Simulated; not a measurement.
# O6Pb2TeMg, r2SCAN: a self-consistent calculation at fixed positions

Program: an electronic-structure code (development build), plane waves with its own PAW datasets. The cell is strained, with displaced atoms. It was generated, and needn't be a real material. It carries a charge of +1 e.

## Input

Lengths are in Å, energies in eV and positions fractional. Keys for the starting density, mixing and convergence are left out.

```yaml
crystal:
  lattice:
    - [0.008589, 3.880262, 3.949685]
    - [3.933728, 0.054115, 3.904159]
    - [3.993546, 3.894555, -0.005703]
  atoms:
    - { symbol: O, position: [0.740296, 0.264136, 0.261037] }
    - { symbol: O, position: [0.264133, 0.735431, 0.25318] }
    - { symbol: O, position: [0.260131, 0.738292, 0.741511] }
    - { symbol: O, position: [0.731483, 0.255381, 0.754607] }
    - { symbol: O, position: [0.264685, 0.265361, 0.739195] }
    - { symbol: O, position: [0.747039, 0.737186, 0.270762] }
    - { symbol: Pb, position: [0.250729, 0.257001, 0.249448] }
    - { symbol: Pb, position: [0.748773, 0.743441, 0.752673] }
    - { symbol: Te, position: [0.502146, 0.50206, 0.501333] }
    - { symbol: Mg, position: [0.996755, 0.996125, 0.004847] }
kpoints:
  mp_grid: { grid: [4, 4, 4], shift: [0.5, 0.0, 0.0] }
magnetization:
  spin_polarized: false
scf:
  occupations: { method: fermi_dirac }
  lower_state_search: "off"
hamiltonian:
  pseudopotentials: { kind: paw }
  xc: r2scan
total_charge: 1
basis:
  ecutwfc: 500
```

## Result

- Free energy: -36185.1169 eV per cell, -3618.5117 eV per atom (its zero depends on the PAW datasets)
- Energy extrapolated to zero smearing: -36185.0317 eV per cell
- Valence electrons: 89
- k-points at the start of the run: 32
- Spin: not polarised

Electrons near each atom are the smooth valence density's integral over a sphere (radii in Å: O 0.95, Pb 1.40, Te 1.40, Mg 1.40). The spheres may overlap, only waves up to 11 Å⁻¹ are summed, and the values aren't ionic charges.

| Atom | Electrons |
|---|---|
| O 1 | 5.75 |
| O 2 | 5.78 |
| O 3 | 5.76 |
| O 4 | 5.79 |
| O 5 | 5.77 |
| O 6 | 5.77 |
| Pb 7 | 11.69 |
| Pb 8 | 11.68 |
| Te 9 | 15.79 |
| Mg 10 | 9.78 |

Long-wave Fourier components of the smooth valence density, as the integral over the cell of the density times exp(-iG·r), in electrons:

| h k l | d, Å | Re | Im |
|---|---|---|---|
| 0 0 1 | 4.551 | -5.14 | -0.11 |
| 1 1 1 | 4.544 | -4.60 | 0.57 |
| 1 0 0 | 4.530 | -6.13 | 0.34 |
| 0 1 0 | 4.460 | -6.92 | 0.34 |
| 0 1 1 | 3.959 | 10.7 | -0.33 |
| 1 1 0 | 3.929 | 10.7 | 0.86 |
| 1 0 1 | 3.860 | 10.5 | -0.90 |
| 1 0 -1 | 2.807 | 20.8 | 0.75 |
| 1 1 2 | 2.788 | 20.6 | -1.32 |
| 1 2 1 | 2.771 | 20.6 | 1.09 |
| 2 1 1 | 2.768 | 20.6 | 0.30 |
| 1 -1 0 | 2.740 | 20.5 | -0.17 |
| 0 1 -1 | 2.739 | 20.4 | -0.22 |
| 0 1 2 | 2.398 | 0.45 | -0.01 |

This state isn't known to be the ground state.
